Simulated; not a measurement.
# B3Ni2, a composed functional: a self-consistent calculation at fixed positions

Program: an electronic-structure code (development build), plane waves with its own PAW datasets. The system is an isolated atom, molecule or cluster in a periodic box.

## Input

Lengths are in Å, energies in eV and positions fractional. Keys for the starting density, mixing and convergence are left out.

```yaml
crystal:
  lattice:
    - [13.295275, 0.0, 0.0]
    - [0.0, 13.715304, 0.0]
    - [0.0, 0.0, 13.239586]
  atoms:
    - { symbol: B, position: [0.463818866, 0.489496983, 0.511168248] }
    - { symbol: B, position: [0.461127498, 0.608360502, 0.558137034] }
    - { symbol: Ni, position: [0.595987705, 0.542234861, 0.594288333], spin: 2 }
    - { symbol: Ni, position: [0.431202694, 0.606324661, 0.405711667], spin: 2 }
    - { symbol: B, position: [0.404012295, 0.391639498, 0.534453511] }
kpoints:
  mp_grid: { grid: [1, 1, 1], shift: [0.0, 0.0, 0.0] }
magnetization:
  spin_polarized: true
scf:
  occupations: { method: fermi_dirac }
hamiltonian:
  pseudopotentials: { kind: paw }
  xc: { exchange: { rpw86: 0.2, rpbe: 0.8 }, correlation: pbesol }
total_charge: 1
basis:
  ecutwfc: 420
```

## Result

- Free energy: -12165.3901 eV per cell, -2433.0780 eV per atom (its zero depends on the PAW datasets)
- Energy extrapolated to zero smearing: -12165.2974 eV per cell
- Valence electrons: 44
- k-points at the start of the run: 1
- Spin: collinear
- Total spin moment of the cell: about 2.0 μB

Electrons near each atom are the smooth valence density's integral over a sphere (radii in Å: B 1.15, Ni 1.38). The spheres may overlap, only waves up to 11 Å⁻¹ are summed, and the values aren't ionic charges. The spin moments are the program's own, from other spheres that don't overlap.

| Atom | Electrons | Spin moment, μB |
|---|---|---|
| B 1 | 2.97 | 0.08 |
| B 2 | 2.48 | -0.08 |
| Ni 3 | 17.08 | 0.48 |
| Ni 4 | 17.11 | 0.43 |
| B 5 | 2.28 | 0.30 |

Long-wave Fourier components of the smooth valence density, as its integral over the cell times exp(-iG·r), in electrons:

| h k l | d, Å | Re | Im |
|---|---|---|---|
| 0 1 0 | 13.715 | -37.6 | 15.2 |
| 1 0 0 | 13.295 | -37.9 | -0.32 |
| 0 0 1 | 13.240 | -37.0 | 1.81 |
| 1 1 0 | 9.546 | 33.7 | -14.9 |
| 1 -1 0 | 9.546 | 31.0 | 12.1 |
| 0 1 1 | 9.525 | 34.7 | -15.5 |
| 0 1 -1 | 9.525 | 28.6 | -9.32 |
| 1 0 1 | 9.381 | 23.3 | -0.26 |
| 1 0 -1 | 9.381 | 40.6 | 1.44 |
| 1 1 1 | 7.743 | -23.5 | 10.1 |
| 1 1 -1 | 7.743 | -33.0 | 13.7 |
| 1 -1 1 | 7.743 | -15.6 | -4.28 |
| 1 -1 -1 | 7.743 | -36.7 | -16.0 |
| 0 2 0 | 6.858 | 22.0 | -24.4 |

This state isn't known to be the ground state.
